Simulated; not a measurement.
# Pt4Zr4Ge4, a composed functional: a self-consistent calculation at fixed positions

Program: an electronic-structure code (development build), plane waves with its own PAW datasets. The cell is disordered. It was generated, and needn't be a real material.

## Input

Lengths are in Å, energies in eV and positions fractional. Keys for the starting density, mixing and convergence are left out.

```yaml
crystal:
  lattice:
    - [6.290152, 1.666488, 0.106893]
    - [0.410875, 6.110789, -1.655497]
    - [-1.677982, -0.002585, 5.2548]
  atoms:
    - { symbol: Pt, position: [0.178647, 0.102672, 0.321648] }
    - { symbol: Pt, position: [0.465961, 0.824466, 0.099701] }
    - { symbol: Pt, position: [0.381433, 0.05619, 0.763937] }
    - { symbol: Pt, position: [0.67543, 0.294694, 0.579234] }
    - { symbol: Zr, position: [0.860109, 0.878103, 0.084028] }
    - { symbol: Zr, position: [0.309609, 0.656063, 0.492373] }
    - { symbol: Zr, position: [0.841209, 0.431803, 0.128497] }
    - { symbol: Zr, position: [0.016047, 0.491408, 0.686656] }
    - { symbol: Ge, position: [0.252736, 0.335721, 0.099504] }
    - { symbol: Ge, position: [0.957085, 0.952105, 0.620635] }
    - { symbol: Ge, position: [0.660645, 0.801917, 0.552199] }
    - { symbol: Ge, position: [0.436867, 0.449574, 0.879276] }
kpoints:
  mp_grid: { grid: [3, 3, 4], shift: [0.0, 0.5, 0.5] }
magnetization:
  spin_polarized: false
scf:
  occupations: { method: fermi_dirac, width: 0.0761 }
  lower_state_search: "off"
hamiltonian:
  pseudopotentials: { kind: paw }
  xc: { exchange: { rpbe: 0.16, slater: 0.84 }, correlation: pbesol }
basis:
  ecutwfc: 420
```

## Result

- Free energy: -82009.5860 eV per cell, -6834.1322 eV per atom (its zero depends on the PAW datasets)
- Energy extrapolated to zero smearing: -82009.5062 eV per cell
- Valence electrons: 176
- k-points at the start of the run: 18
- Spin: not polarised

Electrons near each atom are the smooth valence density's integral over a sphere (radii in Å: Pt 1.40, Zr 1.40, Ge 1.40). The spheres may overlap, only waves up to 11 Å⁻¹ are summed, and the values aren't ionic charges.

| Atom | Electrons |
|---|---|
| Pt 1 | 17.36 |
| Pt 2 | 17.34 |
| Pt 3 | 17.49 |
| Pt 4 | 17.13 |
| Zr 5 | 10.12 |
| Zr 6 | 10.42 |
| Zr 7 | 10.29 |
| Zr 8 | 10.46 |
| Ge 9 | 13.77 |
| Ge 10 | 13.37 |
| Ge 11 | 13.57 |
| Ge 12 | 13.82 |

Long-wave Fourier components of the smooth valence density, as the integral over the cell of the density times exp(-iG·r), in electrons:

| h k l | d, Å | Re | Im |
|---|---|---|---|
| 1 0 0 | 6.054 | -15.8 | -11.9 |
| 0 1 0 | 5.919 | 10.4 | -4.69 |
| 0 0 1 | 5.190 | -6.37 | 10.1 |
| 1 1 0 | 4.883 | -10.5 | -11.4 |
| 1 0 -1 | 4.438 | -1.81 | -3.80 |
| 1 1 -1 | 4.371 | 4.04 | -5.97 |
| 0 1 -1 | 4.361 | -14.5 | 0.60 |
| 1 -1 0 | 3.788 | 15.4 | 2.24 |
| 1 0 1 | 3.579 | -20.3 | -23.5 |
| 0 1 1 | 3.563 | -9.08 | -4.97 |
| 1 1 1 | 3.075 | -33.5 | 6.75 |
| 1 -1 -1 | 3.067 | -6.14 | 13.5 |
| 2 1 -1 | 3.062 | 7.57 | 5.50 |
| 1 -1 1 | 3.051 | 16.5 | -2.50 |

This state isn't known to be the ground state.
